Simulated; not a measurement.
# Cr4As4, PBE: a self-consistent calculation at fixed positions

Program: an electronic-structure code (development build), plane waves with its own PAW datasets. The cell is strained, with displaced atoms. It was generated, and needn't be a real material.

## Input

Lengths are in Å, energies in eV and positions fractional. Keys for the starting density, mixing and convergence are left out.

```yaml
crystal:
  lattice:
    - [6.199527, 0.089556, 0.059015]
    - [0.082633, 5.711837, 0.040357]
    - [0.033065, 0.024505, 3.534317]
  atoms:
    - { symbol: Cr, position: [0.165247, 0.009523, 0.234945] }
    - { symbol: Cr, position: [0.822087, 0.9995, 0.783095] }
    - { symbol: Cr, position: [0.676741, 0.50425, 0.778554] }
    - { symbol: Cr, position: [0.324771, 0.484475, 0.204033] }
    - { symbol: As, position: [0.568604, 0.161141, 0.249902] }
    - { symbol: As, position: [0.45741, 0.83242, 0.746184] }
    - { symbol: As, position: [0.106482, 0.284038, 0.686764] }
    - { symbol: As, position: [0.887343, 0.731241, 0.2461] }
kpoints:
  mp_grid: { grid: [3, 3, 5], shift: [0.5, 0.0, 0.0] }
magnetization:
  spin_polarized: false
scf:
  occupations: { method: fermi_dirac }
  lower_state_search: "off"
hamiltonian:
  pseudopotentials: { kind: paw }
  xc: pbe
basis:
  ecutwfc: 420
```

## Result

- Free energy: -32934.4837 eV per cell, -4116.8105 eV per atom (its zero depends on the PAW datasets)
- Energy extrapolated to zero smearing: -32934.2854 eV per cell
- Valence electrons: 116
- k-points at the start of the run: 23
- Spin: not polarised

Electrons near each atom are the smooth valence density's integral over a sphere (radii in Å: Cr 1.40, As 1.40). The spheres may overlap, only waves up to 11 Å⁻¹ are summed, and the values aren't ionic charges.

| Atom | Electrons |
|---|---|
| Cr 1 | 13.67 |
| Cr 2 | 13.86 |
| Cr 3 | 13.45 |
| Cr 4 | 13.40 |
| As 5 | 14.36 |
| As 6 | 14.34 |
| As 7 | 14.41 |
| As 8 | 14.43 |

Long-wave Fourier components of the smooth valence density, as the integral over the cell of the density times exp(-iG·r), in electrons:

| h k l | d, Å | Re | Im |
|---|---|---|---|
| 1 0 0 | 6.197 | -3.76 | 2.99 |
| 0 1 0 | 5.710 | 9.21 | -1.10 |
| 1 1 0 | 4.260 | -3.73 | 1.20 |
| 1 -1 0 | 4.140 | 16.0 | 3.00 |
| 0 0 1 | 3.534 | 3.71 | -0.75 |
| 2 0 0 | 3.098 | -2.48 | -3.14 |
| 1 0 1 | 3.094 | -17.1 | 1.12 |
| 1 0 -1 | 3.045 | 10.3 | 4.53 |
| 0 1 1 | 3.023 | -0.83 | 2.03 |
| 0 1 -1 | 2.987 | -0.79 | 5.11 |
| 0 2 0 | 2.855 | 8.39 | 1.63 |
| 2 1 0 | 2.757 | -20.7 | 0.40 |
| 1 1 1 | 2.751 | 36.1 | 3.95 |
| 1 -1 1 | 2.691 | -25.4 | -3.72 |

This state isn't known to be the ground state. Spin polarisation was switched off, and a magnetic state may lie much lower.
